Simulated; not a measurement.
# RbO2Yb, PBE: a self-consistent calculation at fixed positions

Program: an electronic-structure code (development build), plane waves with its own PAW datasets. The cell is disordered. It was generated, and needn't be a real material.

## Input

Lengths are in Å, energies in eV and positions fractional. Keys for the starting density, mixing and convergence are left out.

```yaml
crystal:
  lattice:
    - [4.38197, 0.779507, -0.624833]
    - [0.417369, 4.279672, 0.437621]
    - [0.549897, 0.344508, 3.542498]
  atoms:
    - { symbol: Rb, position: [0.953397, 0.774925, 0.979059] }
    - { symbol: O, position: [0.062542, 0.373129, 0.578311] }
    - { symbol: O, position: [0.416893, 0.913353, 0.108938] }
    - { symbol: Yb, position: [0.539885, 0.455674, 0.580531] }
kpoints:
  mp_grid: { grid: [4, 5, 5], shift: [0.0, 0.5, 0.0] }
magnetization:
  spin_polarized: false
scf:
  occupations: { method: fermi_dirac }
  lower_state_search: "off"
hamiltonian:
  pseudopotentials: { kind: paw }
  xc: pbe
basis:
  ecutwfc: 420
```

## Result

- Free energy: -18196.6995 eV per cell, -4549.1749 eV per atom (its zero depends on the PAW datasets)
- Energy extrapolated to zero smearing: -18196.5786 eV per cell
- Valence electrons: 45
- k-points at the start of the run: 51
- Spin: not polarised

Electrons near each atom are the smooth valence density's integral over a sphere (radii in Å: Rb 1.40, O 0.95, Yb 1.40). The spheres may overlap, only waves up to 11 Å⁻¹ are summed, and the values aren't ionic charges.

| Atom | Electrons |
|---|---|
| Rb 1 | 7.78 |
| O 2 | 5.62 |
| O 3 | 5.55 |
| Yb 4 | 22.06 |

Long-wave Fourier components of the smooth valence density, as its integral over the cell times exp(-iG·r), in electrons:

| h k l | d, Å | Re | Im |
|---|---|---|---|
| 1 0 0 | 4.348 | -12.6 | 1.72 |
| 0 1 0 | 4.091 | -16.5 | -0.55 |
| 0 0 1 | 3.521 | -11.2 | 8.54 |
| 1 1 0 | 3.443 | 9.93 | -0.99 |
| 0 1 1 | 2.995 | 25.0 | 1.21 |
| 1 0 -1 | 2.771 | 13.1 | 0.14 |
| 1 0 1 | 2.703 | 7.59 | -5.08 |
| 1 1 1 | 2.679 | -14.3 | 8.60 |
| 1 -1 0 | 2.664 | 9.00 | -6.85 |
| 0 1 -1 | 2.430 | 13.2 | 20.2 |
| 1 -1 -1 | 2.298 | -12.9 | -6.59 |
| 1 1 -1 | 2.290 | -8.76 | -4.97 |
| 2 0 0 | 2.174 | 17.4 | -4.38 |
| 2 1 0 | 2.158 | -16.8 | 8.18 |

This state isn't known to be the ground state.
